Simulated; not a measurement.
# CsHgN3O6, a composed functional: a self-consistent calculation at fixed positions

Program: an electronic-structure code (development build), plane waves with its own PAW datasets. The cell is a slab in vacuum. It was generated, and needn't be a real material.

## Input

Lengths are in Å, energies in eV and positions fractional. Keys for the starting density, mixing and convergence are left out.

```yaml
crystal:
  lattice:
    - [5.473158, 0.0, 0.0]
    - [-0.015781, -5.256631, 0.0]
    - [0.0, 0.0, 20.88685186]
  atoms:
    - { symbol: Cs, position: [0.004751, 0.989368, 0.41388762] }
    - { symbol: Hg, position: [0.474406, 0.476854, 0.53424366] }
    - { symbol: "N", position: [0.507793, 0.973801, 0.53943066] }
    - { symbol: "N", position: [0.985732, 0.468853, 0.53361321] }
    - { symbol: "N", position: [0.49309, 0.48704, 0.40877171] }
    - { symbol: O, position: [0.229977, 0.950111, 0.52856091] }
    - { symbol: O, position: [0.759734, 0.971508, 0.52798721] }
    - { symbol: O, position: [0.019029, 0.48006, 0.46547074] }
    - { symbol: O, position: [0.98126, 0.43924, 0.59304542] }
    - { symbol: O, position: [0.51253, 0.225339, 0.40967778] }
    - { symbol: O, position: [0.490564, 0.74097, 0.40695458] }
kpoints:
  mp_grid: { grid: [4, 4, 1], shift: [0.5, 0.0, 0.0] }
magnetization:
  spin_polarized: false
scf:
  occupations: { method: fermi_dirac, width: 0.0138 }
  lower_state_search: "off"
hamiltonian:
  pseudopotentials: { kind: paw }
  xc: { exchange: { slater: 0.35, pbe: 0.65 }, correlation: lyp }
efield:
  axis: 3
  dipole_correction: true
  amplitude: -0.072
basis:
  ecutwfc: 420
```

## Result

- Free energy: -23729.6185 eV per cell, -2157.2380 eV per atom (its zero depends on the PAW datasets)
- Energy extrapolated to zero smearing: -23729.6137 eV per cell
- Valence electrons: 80
- k-points at the start of the run: 8
- Spin: not polarised

Electrons near each atom are the smooth valence density's integral over a sphere (radii in Å: Cs 1.40, Hg 1.40, N 1.02, O 0.95). The spheres may overlap, only waves up to 11 Å⁻¹ are summed, and the values aren't ionic charges.

| Atom | Electrons |
|---|---|
| Cs 1 | 6.72 |
| Hg 2 | 18.49 |
| N 3 | 4.85 |
| N 4 | 5.38 |
| N 5 | 5.26 |
| O 6 | 5.43 |
| O 7 | 5.57 |
| O 8 | 5.52 |
| O 9 | 5.75 |
| O 10 | 5.58 |
| O 11 | 5.65 |

Long-wave Fourier components of the smooth valence density, as the integral over the cell of the density times exp(-iG·r), in electrons:

| h k l | d, Å | Re | Im |
|---|---|---|---|
| 0 0 1 | 20.887 | -73.1 | -3.02 |
| 0 0 2 | 10.443 | 55.1 | 2.92 |
| 0 0 3 | 6.962 | -31.8 | 1.72 |
| 1 0 0 | 5.473 | -14.1 | -2.44 |
| 1 0 1 | 5.294 | 12.9 | 5.69 |
| 1 0 -1 | 5.294 | 13.2 | -0.88 |
| 0 1 0 | 5.257 | -13.9 | -2.47 |
| 0 0 4 | 5.222 | 10.6 | -9.99 |
| 0 1 1 | 5.098 | 14.1 | -2.01 |
| 0 1 -1 | 5.098 | 11.9 | 6.31 |
| 1 0 2 | 4.848 | -9.98 | -6.49 |
| 1 0 -2 | 4.848 | -10.4 | 1.92 |
| 0 1 2 | 4.695 | -12.3 | 5.45 |
| 0 1 -2 | 4.695 | -8.80 | -8.05 |

This state isn't known to be the ground state.
